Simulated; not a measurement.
# NBrH4SrZnO2, a composed functional: a self-consistent calculation at fixed positions

Program: an electronic-structure code (development build), plane waves with its own PAW datasets. The cell is a stack of two films. It was generated, and needn't be a real material.

## Input

Lengths are in Å, energies in eV and positions fractional. Keys for the starting density, mixing and convergence are left out.

```yaml
crystal:
  lattice:
    - [5.861127, -0.015845, 0.039662]
    - [-0.010474, 3.84826, -0.011986]
    - [0.04493, -0.020541, 6.67944]
  atoms:
    - { symbol: "N", position: [0.61563, 0.714668, 0.241453] }
    - { symbol: Br, position: [0.141578, 0.219353, 0.226013] }
    - { symbol: H, position: [0.780411, 0.849963, 0.220926] }
    - { symbol: H, position: [0.638281, 0.538476, 0.365473] }
    - { symbol: H, position: [0.515212, 0.851183, 0.242745] }
    - { symbol: H, position: [0.647123, 0.583418, 0.101417] }
    - { symbol: Sr, position: [0.374729, 0.116607, 0.635586] }
    - { symbol: Zn, position: [0.893097, 0.63091, 0.620539] }
    - { symbol: O, position: [0.135665, 0.622922, 0.82614] }
    - { symbol: O, position: [0.613498, 0.594386, 0.823189] }
kpoints:
  mp_grid: { grid: [3, 5, 3], shift: [0.5, 0.5, 0.5] }
magnetization:
  spin_polarized: false
scf:
  occupations: { method: fermi_dirac }
  lower_state_search: "off"
hamiltonian:
  pseudopotentials: { kind: paw }
  xc: { exchange: b88, correlation: lyp }
basis:
  ecutwfc: 420
```

## Result

- Free energy: -11266.7141 eV per cell, -1126.6714 eV per atom (its zero depends on the PAW datasets)
- Energy extrapolated to zero smearing: -11266.6788 eV per cell
- Valence electrons: 50
- k-points at the start of the run: 23
- Spin: not polarised

Electrons near each atom are the smooth valence density's integral over a sphere (radii in Å: N 1.02, Br 1.40, H 0.66, Sr 1.40, Zn 1.40, O 0.95). The spheres may overlap, only waves up to 11 Å⁻¹ are summed, and the values aren't ionic charges.

| Atom | Electrons |
|---|---|
| N 1 | 5.73 |
| Br 2 | 6.02 |
| H 3 | 0.80 |
| H 4 | 0.84 |
| H 5 | 1.50 |
| H 6 | 0.82 |
| Sr 7 | 8.01 |
| Zn 8 | 11.19 |
| O 9 | 5.45 |
| O 10 | 5.46 |

Long-wave Fourier components of the smooth valence density, as its integral over the cell times exp(-iG·r), in electrons:

| h k l | d, Å | Re | Im |
|---|---|---|---|
| 0 0 1 | 6.679 | -6.41 | 10.9 |
| 1 0 0 | 5.861 | 1.01 | 1.22 |
| 1 0 1 | 4.435 | -2.27 | 0.72 |
| 1 0 -1 | 4.376 | -2.82 | -4.40 |
| 0 1 0 | 3.848 | -10.5 | 10.8 |
| 0 1 -1 | 3.343 | 4.34 | 7.97 |
| 0 0 2 | 3.339 | -14.0 | -7.75 |
| 0 1 1 | 3.325 | -7.09 | -7.39 |
| 1 -1 0 | 3.225 | 6.15 | -10.0 |
| 1 1 0 | 3.209 | -16.4 | -5.60 |
| 2 0 0 | 2.930 | 1.52 | -3.24 |
| 1 0 2 | 2.918 | 4.72 | -3.43 |
| 1 -1 1 | 2.918 | 13.9 | 2.77 |
| 1 1 1 | 2.895 | 2.60 | -4.84 |

This state isn't known to be the ground state.
